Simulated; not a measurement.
# NdRu, PBE with spin-orbit coupling: a self-consistent calculation at fixed positions

Program: an electronic-structure code (development build), plane waves with its own PAW datasets. The cell is a known structure type with other elements put in, at an estimated volume. It was generated, and needn't be a real material.

## Input

Lengths are in Å, energies in eV and positions fractional. Keys for the starting density, mixing and convergence are left out.

```yaml
crystal:
  lattice:
    - [0.0, 2.65204338, 2.65204338]
    - [2.65204338, 0.0, 2.65204338]
    - [2.65204338, 2.65204338, 0.0]
  atoms:
    - { symbol: Nd, position: [0.0, 0.0, 0.0], spin: 3, spin_axis: [0.0, 0.70711, 0.70711] }
    - { symbol: Ru, position: [0.5, 0.5, 0.5], spin: 2, spin_axis: [0.0, 0.70711, 0.70711] }
kpoints:
  mp_grid: { grid: [6, 6, 6], shift: [0.0, 0.0, 0.0] }
magnetization:
  noncollinear: true
  spin_orbit: true
scf:
  occupations: { method: fermi_dirac }
hamiltonian:
  pseudopotentials: { kind: paw_fr }
  xc: pbe
basis:
  ecutwfc: 420
```

## Result

- Free energy: -13217.7500 eV per cell, -6608.8750 eV per atom (its zero depends on the PAW datasets)
- Energy extrapolated to zero smearing: -13217.6657 eV per cell
- Valence electrons: 30
- k-points at the start of the run: 46
- Spin: spinor wavefunctions
- Total spin moment of the cell: about (0.0, 1.7, 1.7) μB

Electrons near each atom are the smooth valence density's integral over a sphere (radii in Å: Nd 1.40, Ru 1.40). The spheres may overlap, only waves up to 11 Å⁻¹ are summed, and the values aren't ionic charges. The spin moments are the program's own, under a smooth weight round each atom that overlaps its neighbours', so an atom can show some of a neighbour's spin and they needn't add up to the total.

| Atom | Electrons | Spin moment (x, y, z), μB |
|---|---|---|
| Nd 1 | 12.10 | 0.00, 1.77, 1.77 |
| Ru 2 | 15.54 | 0.00, -0.21, -0.21 |

Long-wave Fourier components of the smooth valence density, as its integral over the cell times exp(-iG·r), in electrons:

| h k l | d, Å | Re | Im |
|---|---|---|---|
| 0 1 0 | 3.062 | -3.17 | 0.00 |
| 1 0 0 | 3.062 | -3.17 | 0.00 |
| 1 1 1 | 3.062 | -3.17 | 0.00 |
| 0 0 1 | 3.062 | -3.17 | 0.00 |
| 0 1 1 | 2.652 | 14.1 | 0.00 |
| 1 0 1 | 2.652 | 14.1 | 0.00 |
| 1 1 0 | 2.652 | 14.1 | 0.00 |
| 1 -1 0 | 1.875 | 7.75 | 0.00 |
| 1 2 1 | 1.875 | 7.75 | 0.00 |
| 2 1 1 | 1.875 | 7.75 | 0.00 |
| 0 1 -1 | 1.875 | 7.75 | 0.00 |
| 1 0 -1 | 1.875 | 7.75 | 0.00 |
| 1 1 2 | 1.875 | 7.75 | 0.00 |
| 0 2 1 | 1.599 | -2.27 | 0.00 |

This state isn't known to be the ground state. An open f shell has many self-consistent states, and a run often ends in a higher one.
